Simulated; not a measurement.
# MoMg2, r2SCAN: a self-consistent calculation at fixed positions

Program: an electronic-structure code (development build), plane waves with its own PAW datasets. The cell is a known structure type with other elements put in, then strained and with its atoms displaced. It was generated, and needn't be a real material.

## Input

Lengths are in Å, energies in eV and positions fractional. Keys for the starting density, mixing and convergence are left out.

```yaml
crystal:
  lattice:
    - [2.241396, 3.739085, 0.034147]
    - [-2.18021, 3.70376, -0.118983]
    - [0.090412, -0.028919, 2.657847]
  atoms:
    - { symbol: Mo, position: [0.932008, 0.054491, 0.927797] }
    - { symbol: Mg, position: [0.368084, 0.337253, 0.587394] }
    - { symbol: Mg, position: [0.692628, 0.64247, 0.490696] }
kpoints:
  mp_grid: { grid: [5, 5, 7], shift: [0.0, 0.0, 0.0] }
magnetization:
  spin_polarized: false
scf:
  occupations: { method: tetrahedron }
  lower_state_search: "off"
hamiltonian:
  pseudopotentials: { kind: paw }
  xc: r2scan
basis:
  ecutwfc: 500
```

## Result

- Free energy: -8816.9334 eV per cell, -2938.9778 eV per atom (its zero depends on the PAW datasets)
- Valence electrons: 34
- k-points at the start of the run: 88
- Spin: not polarised

Electrons near each atom are the smooth valence density's integral over a sphere (radii in Å: Mo 1.40, Mg 1.40). The spheres may overlap, only waves up to 11 Å⁻¹ are summed, and the values aren't ionic charges.

| Atom | Electrons |
|---|---|
| Mo 1 | 12.99 |
| Mg 2 | 9.67 |
| Mg 3 | 9.63 |

Long-wave Fourier components of the smooth valence density, as its integral over the cell times exp(-iG·r), in electrons:

| h k l | d, Å | Re | Im |
|---|---|---|---|
| 1 0 0 | 3.825 | 0.59 | 5.64 |
| 0 1 0 | 3.767 | -0.08 | -3.82 |
| 1 1 0 | 3.720 | 3.25 | 1.60 |
| 0 0 1 | 2.653 | -6.34 | 6.08 |
| 0 1 -1 | 2.245 | 7.21 | -2.63 |
| 1 0 1 | 2.230 | 11.6 | 0.12 |
| 1 -1 0 | 2.207 | 15.4 | 0.48 |
| 1 1 -1 | 2.184 | 12.6 | -0.90 |
| 2 1 0 | 2.178 | 15.7 | -1.25 |
| 1 2 0 | 2.146 | 16.4 | -2.00 |
| 1 1 1 | 2.137 | 5.32 | 2.03 |
| 1 0 -1 | 2.133 | 7.75 | 0.00 |
| 0 1 1 | 2.100 | 13.9 | -1.15 |
| 2 0 0 | 1.913 | -2.04 | 4.86 |

This state isn't known to be the ground state.
